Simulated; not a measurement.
# Si2Ag2S8Li4, a composed functional: a self-consistent calculation at fixed positions

Program: an electronic-structure code (development build), plane waves with its own PAW datasets. The cell is a known structure type with other elements put in, then strained and with its atoms displaced. It was generated, and needn't be a real material.

## Input

Lengths are in Å, energies in eV and positions fractional. Keys for the starting density, mixing and convergence are left out.

```yaml
crystal:
  lattice:
    - [6.366057, -0.078425, -0.010675]
    - [-0.082363, 6.610633, -0.042749]
    - [-0.111469, -0.050087, 8.123087]
  atoms:
    - { symbol: Si, position: [0.804124, 0.333272, 0.025952] }
    - { symbol: Si, position: [0.321873, 0.656007, 0.532481] }
    - { symbol: Ag, position: [0.296963, 0.165287, 0.756351] }
    - { symbol: Ag, position: [0.794637, 0.825329, 0.25782] }
    - { symbol: S, position: [0.171592, 0.314445, 0.012619] }
    - { symbol: S, position: [0.673706, 0.693709, 0.511453] }
    - { symbol: S, position: [0.687943, 0.18233, 0.790918] }
    - { symbol: S, position: [0.186214, 0.821638, 0.276002] }
    - { symbol: S, position: [0.688962, 0.658531, 0.025558] }
    - { symbol: S, position: [0.189156, 0.35266, 0.537128] }
    - { symbol: S, position: [0.688965, 0.161863, 0.250827] }
    - { symbol: S, position: [0.192576, 0.854316, 0.759473] }
    - { symbol: Li, position: [0.308104, 0.169233, 0.286578] }
    - { symbol: Li, position: [0.809985, 0.827003, 0.782186] }
    - { symbol: Li, position: [0.324525, 0.656668, 0.003916] }
    - { symbol: Li, position: [0.8072, 0.321325, 0.485026] }
kpoints:
  mp_grid: { grid: [3, 3, 3], shift: [0.5, 0.0, 0.0] }
magnetization:
  spin_polarized: false
scf:
  occupations: { method: fermi_dirac }
  lower_state_search: "off"
hamiltonian:
  pseudopotentials: { kind: paw }
  xc: { exchange: r2scan, correlation: pbe }
basis:
  ecutwfc: 500
```

## Result

- Free energy: -24563.8063 eV per cell, -1535.2379 eV per atom (its zero depends on the PAW datasets)
- Energy extrapolated to zero smearing: -24563.6183 eV per cell
- Valence electrons: 106
- k-points at the start of the run: 14
- Spin: not polarised

Electrons near each atom are the smooth valence density's integral over a sphere (radii in Å: Si 1.40, Ag 1.40, S 1.32, Li 1.40). The spheres may overlap, only waves up to 11 Å⁻¹ are summed, and the values aren't ionic charges.

| Atom | Electrons |
|---|---|
| Si 1 | 3.33 |
| Si 2 | 3.27 |
| Ag 3 | 18.43 |
| Ag 4 | 18.32 |
| S 5 | 5.33 |
| S 6 | 5.40 |
| S 7 | 5.36 |
| S 8 | 5.24 |
| S 9 | 5.49 |
| S 10 | 5.53 |
| S 11 | 5.46 |
| S 12 | 5.50 |
| Li 13 | 2.75 |
| Li 14 | 2.78 |
| Li 15 | 2.78 |
| Li 16 | 2.73 |

Long-wave Fourier components of the smooth valence density, as its integral over the cell times exp(-iG·r), in electrons:

| h k l | d, Å | Re | Im |
|---|---|---|---|
| 0 0 1 | 8.122 | 0.70 | 0.04 |
| 0 1 0 | 6.609 | 13.9 | 0.22 |
| 1 0 0 | 6.364 | -0.74 | 0.29 |
| 0 1 -1 | 5.159 | -24.8 | -3.82 |
| 0 1 1 | 5.094 | 24.9 | -2.04 |
| 1 0 -1 | 5.048 | -28.7 | 8.86 |
| 1 0 1 | 4.972 | 28.8 | -6.41 |
| 1 -1 0 | 4.642 | 23.0 | -6.05 |
| 1 1 0 | 4.528 | -22.9 | 4.90 |
| 0 0 2 | 4.061 | -26.2 | 3.02 |
| 1 -1 -1 | 4.035 | -12.2 | 2.04 |
| 1 -1 1 | 4.026 | 11.6 | -3.92 |
| 1 1 -1 | 3.989 | -11.4 | 2.38 |
| 1 1 1 | 3.922 | 12.7 | -3.97 |

This state isn't known to be the ground state.
